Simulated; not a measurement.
# Pd2Cl4, r2SCAN: a self-consistent calculation at fixed positions

Program: an electronic-structure code (development build), plane waves with its own PAW datasets. The cell matches entry 1010447 of the Crystallography Open Database, at 1.049 times its volume per atom.

## Input

Lengths are in Å, energies in eV and positions fractional. Keys for the starting density, mixing and convergence are left out.

```yaml
crystal:
  lattice:
    - [3.8716378, 0.0, 0.0]
    - [0.0, 3.39403418, 0.0]
    - [0.0, 0.0, 11.17795689]
  atoms:
    - { symbol: Pd, position: [0.0, 0.5, 0.0] }
    - { symbol: Pd, position: [0.5, 0.0, 0.5] }
    - { symbol: Cl, position: [0.173, 0.0, 0.132] }
    - { symbol: Cl, position: [0.327, 0.5, 0.632] }
    - { symbol: Cl, position: [0.673, 0.5, 0.368] }
    - { symbol: Cl, position: [0.827, 0.0, 0.868] }
kpoints:
  mp_grid: { grid: [5, 5, 2], shift: [0.5, 0.5, 0.0] }
magnetization:
  spin_polarized: false
scf:
  occupations: { method: fermi_dirac, width: 0.0246 }
hamiltonian:
  pseudopotentials: { kind: paw }
  xc: r2scan
basis:
  ecutwfc: 500
```

## Result

- Free energy: -18309.3723 eV per cell, -3051.5621 eV per atom (its zero depends on the PAW datasets)
- Energy extrapolated to zero smearing: -18309.3723 eV per cell
- Valence electrons: 64
- k-points at the start of the run: 18
- Spin: not polarised

Electrons near each atom are the smooth valence density's integral over a sphere (radii in Å: Pd 1.40, Cl 1.28). The spheres may overlap, only waves up to 11 Å⁻¹ are summed, and the values aren't ionic charges.

| Atom | Electrons |
|---|---|
| Pd 1 | 17.28 |
| Pd 2 | 17.28 |
| Cl 3 | 6.23 |
| Cl 4 | 6.23 |
| Cl 5 | 6.23 |
| Cl 6 | 6.23 |

Long-wave Fourier components of the smooth valence density, as its integral over the cell times exp(-iG·r), in electrons:

| h k l | d, Å | Re | Im |
|---|---|---|---|
| 0 0 2 | 5.589 | 29.2 | 0.00 |
| 1 0 1 | 3.658 | 31.7 | 0.00 |
| 1 0 -1 | 3.658 | 31.7 | 0.00 |
| 0 1 1 | 3.248 | -14.1 | 0.00 |
| 0 1 -1 | 3.248 | -14.1 | 0.00 |
| 1 0 2 | 3.183 | -12.9 | 0.00 |
| 1 0 -2 | 3.183 | 12.9 | 0.00 |
| 0 0 4 | 2.795 | 9.68 | 0.00 |
| 1 0 3 | 2.685 | 16.7 | 0.00 |
| 1 0 -3 | 2.685 | 16.7 | 0.00 |
| 1 1 0 | 2.552 | -15.2 | 0.00 |
| 1 -1 0 | 2.552 | -15.2 | 0.00 |
| 0 1 3 | 2.509 | -28.0 | 0.00 |
| 0 1 -3 | 2.509 | -28.0 | 0.00 |

This state isn't known to be the ground state.
